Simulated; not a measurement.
# Cs3Se2O8H, RPBE: a self-consistent calculation at fixed positions

Program: an electronic-structure code (development build), plane waves with its own PAW datasets. The cell is disordered. It was generated, and needn't be a real material.

## Input

Lengths are in Å, energies in eV and positions fractional. Keys for the starting density, mixing and convergence are left out.

```yaml
crystal:
  lattice:
    - [7.660458, 1.975925, 0.254751]
    - [-0.526009, 5.705928, 1.080088]
    - [1.411328, 0.455218, 6.856941]
  atoms:
    - { symbol: Cs, position: [0.505658, 0.96959, 0.235573] }
    - { symbol: Cs, position: [0.938581, 0.759295, 0.507354] }
    - { symbol: Cs, position: [0.343131, 0.657575, 0.836716] }
    - { symbol: Se, position: [0.122618, 0.322084, 0.253264] }
    - { symbol: Se, position: [0.229673, 0.270579, 0.605673] }
    - { symbol: O, position: [0.371326, 0.486246, 0.323042] }
    - { symbol: O, position: [0.030876, 0.031255, 0.785677] }
    - { symbol: O, position: [0.607016, 0.35633, 0.40235] }
    - { symbol: O, position: [0.938286, 0.011869, 0.064641] }
    - { symbol: O, position: [0.588126, 0.480203, 0.127927] }
    - { symbol: O, position: [0.892696, 0.353198, 0.11229] }
    - { symbol: O, position: [0.789348, 0.005397, 0.859373] }
    - { symbol: O, position: [0.89986, 0.668662, 0.962223] }
    - { symbol: H, position: [0.971339, 0.228644, 0.528133] }
kpoints:
  mp_grid: { grid: [3, 3, 3], shift: [0.5, 0.0, 0.5] }
magnetization:
  spin_polarized: false
scf:
  occupations: { method: fermi_dirac }
  lower_state_search: "off"
hamiltonian:
  pseudopotentials: { kind: paw }
  xc: rpbe
basis:
  ecutwfc: 420
```

## Result

- Free energy: -32534.3578 eV per cell, -2323.8827 eV per atom (its zero depends on the PAW datasets)
- Energy extrapolated to zero smearing: -32534.1082 eV per cell
- Valence electrons: 108
- k-points at the start of the run: 14
- Spin: not polarised

Electrons near each atom are the smooth valence density's integral over a sphere (radii in Å: Cs 1.40, Se 1.40, O 0.95, H 0.66). The spheres may overlap, only waves up to 11 Å⁻¹ are summed, and the values aren't ionic charges.

| Atom | Electrons |
|---|---|
| Cs 1 | 6.72 |
| Cs 2 | 6.72 |
| Cs 3 | 6.71 |
| Se 4 | 14.74 |
| Se 5 | 14.83 |
| O 6 | 5.33 |
| O 7 | 5.30 |
| O 8 | 5.22 |
| O 9 | 5.20 |
| O 10 | 5.24 |
| O 11 | 5.22 |
| O 12 | 5.24 |
| O 13 | 5.21 |
| H 14 | 0.48 |

Long-wave Fourier components of the smooth valence density, as its integral over the cell times exp(-iG·r), in electrons:

| h k l | d, Å | Re | Im |
|---|---|---|---|
| 1 0 0 | 7.629 | 17.1 | -11.9 |
| 0 0 1 | 6.675 | 1.24 | -13.3 |
| 1 0 1 | 5.659 | 8.74 | 24.6 |
| 0 1 0 | 5.642 | -8.80 | -21.4 |
| 1 1 0 | 4.807 | -7.58 | 3.99 |
| 0 1 1 | 4.795 | -7.25 | 28.0 |
| 1 1 1 | 4.615 | 6.30 | 1.16 |
| 1 0 -1 | 4.563 | 3.72 | 11.3 |
| 1 -1 0 | 4.307 | 26.0 | 15.9 |
| 0 1 -1 | 3.946 | 17.3 | -3.75 |
| 2 0 0 | 3.814 | 4.23 | 0.65 |
| 1 -1 -1 | 3.667 | -12.8 | -2.96 |
| 2 0 1 | 3.667 | -2.71 | -3.32 |
| 1 -1 1 | 3.573 | -4.11 | 11.0 |

This state isn't known to be the ground state.
